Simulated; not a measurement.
# Rb2Cu2Se8Si4, r2SCAN: a self-consistent calculation at fixed positions

Program: an electronic-structure code (development build), plane waves with its own PAW datasets. The cell is a known structure type with other elements put in, then strained and with its atoms displaced. It was generated, and needn't be a real material.

## Input

Lengths are in Å, energies in eV and positions fractional. Keys for the starting density, mixing and convergence are left out.

```yaml
crystal:
  lattice:
    - [4.004805, 0.017157, 0.002977]
    - [1.973063, -6.853486, 0.033552]
    - [-0.010275, 0.064713, -13.578158]
  atoms:
    - { symbol: Rb, position: [0.102132, 0.783979, 0.753918] }
    - { symbol: Rb, position: [0.897549, 0.211872, 0.247702] }
    - { symbol: Cu, position: [0.848483, 0.326152, 0.751689] }
    - { symbol: Cu, position: [0.157866, 0.670269, 0.247972] }
    - { symbol: Se, position: [0.42051, 0.146529, 0.752422] }
    - { symbol: Se, position: [0.570544, 0.860205, 0.249967] }
    - { symbol: Se, position: [0.002417, 0.992068, 0.997893] }
    - { symbol: Se, position: [0.997397, 0.997985, 0.500176] }
    - { symbol: Si, position: [0.374749, 0.267821, 0.933167] }
    - { symbol: Si, position: [0.635095, 0.72952, 0.436934] }
    - { symbol: Si, position: [0.641085, 0.722058, 0.060844] }
    - { symbol: Si, position: [0.356847, 0.275074, 0.560416] }
    - { symbol: Se, position: [0.266727, 0.469085, 0.390915] }
    - { symbol: Se, position: [0.74258, 0.522829, 0.889878] }
    - { symbol: Se, position: [0.740894, 0.523445, 0.613064] }
    - { symbol: Se, position: [0.254782, 0.476518, 0.111658] }
kpoints:
  mp_grid: { grid: [5, 3, 2], shift: [0.5, 0.5, 0.5] }
magnetization:
  spin_polarized: false
scf:
  occupations: { method: fermi_dirac }
  lower_state_search: "off"
hamiltonian:
  pseudopotentials: { kind: paw }
  xc: r2scan
basis:
  ecutwfc: 500
```

## Result

- Free energy: -66203.5314 eV per cell, -4137.7207 eV per atom (its zero depends on the PAW datasets)
- Energy extrapolated to zero smearing: -66203.4437 eV per cell
- Valence electrons: 200
- k-points at the start of the run: 15
- Spin: not polarised

Electrons near each atom are the smooth valence density's integral over a sphere (radii in Å: Rb 1.40, Cu 1.40, Se 1.40, Si 1.40). The spheres may overlap, only waves up to 11 Å⁻¹ are summed, and the values aren't ionic charges.

| Atom | Electrons |
|---|---|
| Rb 1 | 7.55 |
| Rb 2 | 7.55 |
| Cu 3 | 18.86 |
| Cu 4 | 18.79 |
| Se 5 | 15.17 |
| Se 6 | 15.12 |
| Se 7 | 14.83 |
| Se 8 | 14.84 |
| Si 9 | 2.79 |
| Si 10 | 2.74 |
| Si 11 | 2.79 |
| Si 12 | 2.77 |
| Se 13 | 15.06 |
| Se 14 | 15.10 |
| Se 15 | 15.07 |
| Se 16 | 15.10 |

Long-wave Fourier components of the smooth valence density, as its integral over the cell times exp(-iG·r), in electrons:

| h k l | d, Å | Re | Im |
|---|---|---|---|
| 0 0 1 | 13.578 | 1.00 | 0.47 |
| 0 1 0 | 6.862 | -25.5 | -0.36 |
| 0 0 2 | 6.789 | -31.8 | 0.91 |
| 0 1 -1 | 6.147 | -38.3 | 1.33 |
| 0 1 1 | 6.101 | 38.0 | 0.69 |
| 0 1 -2 | 4.849 | 11.8 | 0.18 |
| 0 1 2 | 4.803 | 14.3 | 2.25 |
| 0 0 3 | 4.526 | -2.59 | 0.34 |
| 1 0 0 | 3.853 | 22.2 | -0.87 |
| 1 1 0 | 3.836 | 16.2 | 0.61 |
| 0 1 -3 | 3.795 | 38.0 | -0.22 |
| 0 1 3 | 3.762 | -38.0 | 1.79 |
| 1 0 1 | 3.708 | -37.4 | 1.05 |
| 1 0 -1 | 3.706 | 39.3 | -1.36 |

This state isn't known to be the ground state.
